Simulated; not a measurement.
# Tl6Sm2, PBE: a self-consistent calculation at fixed positions

Program: an electronic-structure code (development build), plane waves with its own PAW datasets. The cell matches entry 1527290 of the Crystallography Open Database, at 1.045 times its volume per atom.

## Input

Lengths are in Å, energies in eV and positions fractional. Keys for the starting density, mixing and convergence are left out.

```yaml
crystal:
  lattice:
    - [4.78178116, 4.78178116, 0.0]
    - [4.78178116, -4.78178116, 0.0]
    - [0.0, 0.0, 4.78178116]
  atoms:
    - { symbol: Tl, position: [0.25, 0.75, 0.5] }
    - { symbol: Tl, position: [0.75, 0.25, 0.5] }
    - { symbol: Tl, position: [0.25, 0.25, 0.5] }
    - { symbol: Tl, position: [0.75, 0.75, 0.5] }
    - { symbol: Tl, position: [0.0, 0.5, 0.0] }
    - { symbol: Tl, position: [0.5, 0.0, 0.0] }
    - { symbol: Sm, position: [0.0, 0.0, 0.0], spin: 5.0 }
    - { symbol: Sm, position: [0.5, 0.5, 0.0], spin: -5.0 }
kpoints:
  mp_grid: { grid: [3, 3, 4], shift: [0.5, 0.5, 0.0] }
magnetization:
  spin_polarized: true
scf:
  occupations: { method: fermi_dirac }
hamiltonian:
  pseudopotentials: { kind: paw }
  xc: pbe
basis:
  ecutwfc: 420
```

## Result

- Free energy: -85156.3927 eV per cell, -10644.5491 eV per atom (its zero depends on the PAW datasets)
- Energy extrapolated to zero smearing: -85156.0950 eV per cell
- Valence electrons: 110
- k-points at the start of the run: 19 (the crystal's symmetry wasn't imposed)
- Spin: collinear
- Total spin moment of the cell: about 0.0 μB

Electrons near each atom are the smooth valence density's integral over a sphere (radii in Å: Tl 1.40, Sm 1.40). The spheres may overlap, only waves up to 11 Å⁻¹ are summed, and the values aren't ionic charges. The spin moments are the program's own, from other spheres that don't overlap.

| Atom | Electrons | Spin moment, μB |
|---|---|---|
| Tl 1 | 11.32 | 0.00 |
| Tl 2 | 11.32 | 0.00 |
| Tl 3 | 11.32 | 0.00 |
| Tl 4 | 11.32 | 0.00 |
| Tl 5 | 11.32 | 0.00 |
| Tl 6 | 11.32 | 0.00 |
| Sm 7 | 13.75 | 5.71 |
| Sm 8 | 13.75 | -5.71 |

Long-wave Fourier components of the smooth valence density, as its integral over the cell times exp(-iG·r), in electrons:

| h k l | d, Å | Re | Im |
|---|---|---|---|
| 0 0 1 | 4.782 | 4.48 | 0.00 |
| 1 1 0 | 4.782 | 4.46 | 0.00 |
| 1 -1 0 | 4.782 | 4.46 | 0.00 |
| 0 2 0 | 3.381 | 3.71 | 0.00 |
| 1 1 1 | 3.381 | 3.71 | 0.00 |
| 1 1 -1 | 3.381 | 3.71 | 0.00 |
| 1 -1 1 | 3.381 | 3.71 | 0.00 |
| 1 -1 -1 | 3.381 | 3.71 | 0.00 |
| 2 0 0 | 3.381 | 3.71 | 0.00 |
| 0 2 1 | 2.761 | 53.5 | 0.00 |
| 0 2 -1 | 2.761 | 53.5 | 0.00 |
| 2 0 1 | 2.761 | 53.5 | 0.00 |
| 2 0 -1 | 2.761 | 53.5 | 0.00 |
| 0 0 2 | 2.391 | 44.5 | 0.00 |

This state isn't known to be the ground state. An open f shell has many self-consistent states, and a run often ends in a higher one.
